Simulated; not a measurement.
# Mg2Ge2Eu, HSE06: a self-consistent calculation at fixed positions

Program: an electronic-structure code (development build), plane waves with its own PAW datasets. The cell is a known structure type with other elements put in, at an estimated volume. It was generated, and needn't be a real material.

## Input

Lengths are in Å, energies in eV and positions fractional. Keys for the starting density, mixing and convergence are left out.

```yaml
crystal:
  lattice:
    - [4.362544, 0.0, 0.0]
    - [-2.181272, 3.778075, 0.0]
    - [0.0, 0.0, 7.177059]
  atoms:
    - { symbol: Mg, position: [0.3333, 0.6667, 0.6308] }
    - { symbol: Mg, position: [0.6667, 0.3333, 0.3692] }
    - { symbol: Ge, position: [0.6667, 0.3333, 0.7471] }
    - { symbol: Ge, position: [0.3333, 0.6667, 0.2529] }
    - { symbol: Eu, position: [0.0, 0.0, 0.0] }
kpoints:
  mp_grid: { grid: [3, 3, 2], shift: [0, 0, 0] }
magnetization:
  spin_polarized: false
scf:
  occupations: { method: fermi_dirac }
hamiltonian:
  pseudopotentials: { kind: paw }
  xc: hse06
basis:
  ecutwfc: 420
```

## Result

The hybrid ran on the mesh above. Its free energy and density were then corrected to a 5×5×3 mesh, by adding the change that a PBE run showed between the two meshes.

- Free energy: -21202.7306 eV per cell, -4240.5461 eV per atom (its zero depends on the PAW datasets)
- Valence electrons: 65
- k-points at the start of the run: 8
- Spin: not polarised

Electrons near each atom are the smooth valence density's integral over a sphere (radii in Å: Mg 1.40, Ge 1.40, Eu 1.40). The spheres may overlap, only waves up to 11 Å⁻¹ are summed, and the values aren't ionic charges.

| Atom | Electrons |
|---|---|
| Mg 1 | 9.02 |
| Mg 2 | 9.02 |
| Ge 3 | 13.05 |
| Ge 4 | 13.05 |
| Eu 5 | 14.55 |

Long-wave Fourier components of the smooth valence density, as its integral over the cell times exp(-iG·r), in electrons:

| h k l | d, Å | Re | Im |
|---|---|---|---|
| 0 0 1 | 7.177 | 1.96 | 0.00 |
| 1 0 0 | 3.778 | -7.44 | 0.00 |
| 0 1 0 | 3.778 | -7.44 | 0.00 |
| 1 -1 0 | 3.778 | -7.46 | 0.00 |
| 0 0 2 | 3.588 | -11.5 | 0.00 |
| 1 0 1 | 3.343 | 7.07 | 0.00 |
| 1 0 -1 | 3.343 | 24.0 | 0.00 |
| 0 1 1 | 3.343 | 24.0 | 0.00 |
| 0 1 -1 | 3.343 | 7.07 | 0.00 |
| 1 -1 1 | 3.343 | 24.0 | 0.00 |
| 1 -1 -1 | 3.343 | 7.08 | 0.00 |
| 1 0 2 | 2.602 | 6.65 | 0.00 |
| 1 0 -2 | 2.602 | 28.4 | 0.00 |
| 0 1 2 | 2.602 | 28.4 | 0.00 |

This state isn't known to be the ground state.
